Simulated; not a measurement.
# Lu, PBE: a self-consistent calculation at fixed positions

Program: an electronic-structure code (development build), plane waves with its own PAW datasets. The cell is a known structure type with other elements put in, then strained and with its atoms displaced. It was generated, and needn't be a real material.

## Input

Lengths are in Å, energies in eV and positions fractional. Keys for the starting density, mixing and convergence are left out.

```yaml
crystal:
  lattice:
    - [-2.070587, 2.269898, 2.269864]
    - [2.027972, -2.192595, 2.149945]
    - [2.172414, 2.294423, -2.19256]
  atoms:
    - { symbol: Lu, position: [0.071451, 0.941906, 0.864346] }
kpoints:
  mp_grid: { grid: [6, 6, 6], shift: [0.5, 0.0, 0.0] }
magnetization:
  spin_polarized: false
scf:
  occupations: { method: fermi_dirac }
  lower_state_search: "off"
hamiltonian:
  pseudopotentials: { kind: paw }
  xc: pbe
basis:
  ecutwfc: 420
```

## Result

- Free energy: -14731.8768 eV per cell, -14731.8768 eV per atom (its zero depends on the PAW datasets)
- Energy extrapolated to zero smearing: -14731.8381 eV per cell
- Valence electrons: 25
- k-points at the start of the run: 108
- Spin: not polarised

Electrons near each atom are the smooth valence density's integral over a sphere (radii in Å: Lu 1.40). The spheres may overlap, only waves up to 11 Å⁻¹ are summed, and the values aren't ionic charges.

| Atom | Electrons |
|---|---|
| Lu 1 | 22.58 |

Long-wave Fourier components of the smooth valence density, as its integral over the cell times exp(-iG·r), in electrons:

| h k l | d, Å | Re | Im |
|---|---|---|---|
| 1 0 0 | 3.229 | 16.0 | -7.69 |
| 0 0 1 | 3.162 | 11.5 | 13.2 |
| 0 1 -1 | 3.118 | 15.4 | -8.14 |
| 1 0 -1 | 3.075 | 4.60 | -16.7 |
| 1 -1 0 | 3.017 | 11.7 | -12.4 |
| 0 1 0 | 3.011 | 16.0 | 6.09 |
| 1 -1 1 | 2.279 | 14.3 | 0.55 |
| 1 1 -1 | 2.209 | 8.25 | -11.2 |
| 1 -1 -1 | 2.098 | -1.27 | -13.2 |
| 1 0 1 | 1.870 | 10.8 | 4.61 |
| 0 1 -2 | 1.840 | 2.64 | -11.2 |
| 2 -1 0 | 1.822 | 3.45 | -10.9 |
| 1 1 0 | 1.818 | 11.3 | -0.95 |
| 2 0 -1 | 1.816 | -2.02 | -11.2 |

This state isn't known to be the ground state.
